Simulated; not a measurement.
# RhAs, r2SCAN: a self-consistent calculation at fixed positions

Program: an electronic-structure code (development build), plane waves with its own PAW datasets. The cell is a known structure type with other elements put in, at an estimated volume. It was generated, and needn't be a real material.

## Input

Lengths are in Å, energies in eV and positions fractional. Keys for the starting density, mixing and convergence are left out.

```yaml
crystal:
  lattice:
    - [0.0, 2.743409, 2.743409]
    - [2.743409, 0.0, 2.743409]
    - [2.743409, 2.743409, 0.0]
  atoms:
    - { symbol: Rh, position: [0.0, 0.0, 0.0] }
    - { symbol: As, position: [0.25, 0.25, 0.25] }
kpoints:
  mp_grid: { grid: [6, 6, 6], shift: [0.0, 0.0, 0.0] }
magnetization:
  spin_polarized: false
scf:
  occupations: { method: fermi_dirac, width: 0.0585 }
  lower_state_search: "off"
hamiltonian:
  pseudopotentials: { kind: paw }
  xc: r2scan
basis:
  ecutwfc: 500
```

## Result

- Free energy: -11280.2915 eV per cell, -5640.1458 eV per atom (its zero depends on the PAW datasets)
- Energy extrapolated to zero smearing: -11280.2862 eV per cell
- Valence electrons: 32
- k-points at the start of the run: 16
- Spin: not polarised

Electrons near each atom are the smooth valence density's integral over a sphere (radii in Å: Rh 1.40, As 1.40). The spheres may overlap, only waves up to 11 Å⁻¹ are summed, and the values aren't ionic charges.

| Atom | Electrons |
|---|---|
| Rh 1 | 16.45 |
| As 2 | 14.42 |

Long-wave Fourier components of the smooth valence density, as the integral over the cell of the density times exp(-iG·r), in electrons:

| h k l | d, Å | Re | Im |
|---|---|---|---|
| 0 0 1 | 3.168 | 11.2 | -10.4 |
| 0 1 0 | 3.168 | 11.2 | -10.4 |
| 1 0 0 | 3.168 | 11.2 | -10.4 |
| 1 1 1 | 3.168 | 11.2 | 10.4 |
| 0 1 1 | 2.743 | 0.47 | 0.00 |
| 1 0 1 | 2.743 | 0.47 | 0.00 |
| 1 1 0 | 2.743 | 0.47 | 0.00 |
| 1 2 1 | 1.940 | 13.3 | 0.00 |
| 2 1 1 | 1.940 | 13.3 | 0.00 |
| 0 1 -1 | 1.940 | 13.3 | 0.00 |
| 1 0 -1 | 1.940 | 13.3 | 0.00 |
| 1 1 2 | 1.940 | 13.3 | 0.00 |
| 1 -1 0 | 1.940 | 13.3 | 0.00 |
| 0 1 2 | 1.654 | 4.71 | 5.72 |

This state isn't known to be the ground state.
